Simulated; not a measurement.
# RbCsPdC2, r2SCAN: a self-consistent calculation at fixed positions

Program: an electronic-structure code (development build), plane waves with its own PAW datasets. The cell is a crystal's, with a point defect. It was generated, and needn't be a real material.

## Input

Lengths are in Å, energies in eV and positions fractional. Keys for the starting density, mixing and convergence are left out.

```yaml
crystal:
  lattice:
    - [2.794911, 4.873343, 0.013353]
    - [-2.776305, 4.8626, 0.094426]
    - [-0.076372, 0.058619, 5.252656]
  atoms:
    - { symbol: Rb, position: [0.317086, 0.344751, 0.269467] }
    - { symbol: Cs, position: [0.67362, 0.654226, 0.739931] }
    - { symbol: Pd, position: [0.019994, 0.99409, 0.010984] }
    - { symbol: C, position: [0.975077, 0.016557, 0.38963] }
    - { symbol: C, position: [0.976414, 0.021024, 0.623818] }
kpoints:
  mp_grid: { grid: [4, 4, 4], shift: [0.0, 0.0, 0.5] }
magnetization:
  spin_polarized: false
scf:
  occupations: { method: fermi_dirac }
  lower_state_search: "off"
hamiltonian:
  pseudopotentials: { kind: paw }
  xc: r2scan
basis:
  ecutwfc: 500
```

## Result

- Free energy: -16453.0181 eV per cell, -3290.6036 eV per atom (its zero depends on the PAW datasets)
- Energy extrapolated to zero smearing: -16453.0181 eV per cell
- Valence electrons: 44
- k-points at the start of the run: 32
- Spin: not polarised

Electrons near each atom are the smooth valence density's integral over a sphere (radii in Å: Rb 1.40, Cs 1.40, Pd 1.40, C 1.06). The spheres may overlap, only waves up to 11 Å⁻¹ are summed, and the values aren't ionic charges.

| Atom | Electrons |
|---|---|
| Rb 1 | 7.46 |
| Cs 2 | 6.70 |
| Pd 3 | 17.55 |
| C 4 | 4.35 |
| C 5 | 4.34 |

Long-wave Fourier components of the smooth valence density, as its integral over the cell times exp(-iG·r), in electrons:

| h k l | d, Å | Re | Im |
|---|---|---|---|
| 0 0 1 | 5.250 | 9.27 | -1.46 |
| 1 1 0 | 4.867 | 15.9 | -0.71 |
| 1 0 0 | 4.843 | 16.6 | -1.67 |
| 0 1 0 | 4.825 | 15.2 | -0.82 |
| 0 1 1 | 3.619 | 2.08 | 1.07 |
| 1 1 1 | 3.610 | 17.4 | -1.61 |
| 1 0 -1 | 3.585 | 17.7 | -1.41 |
| 1 0 1 | 3.535 | 1.07 | -2.46 |
| 1 1 -1 | 3.530 | 1.63 | -1.62 |
| 0 1 -1 | 3.490 | 16.6 | 1.43 |
| 2 1 0 | 2.809 | 21.3 | -1.07 |
| 1 2 0 | 2.798 | 21.5 | -0.79 |
| 1 -1 0 | 2.785 | 21.0 | -0.29 |
| 0 0 2 | 2.625 | 5.29 | -0.91 |

This state isn't known to be the ground state.
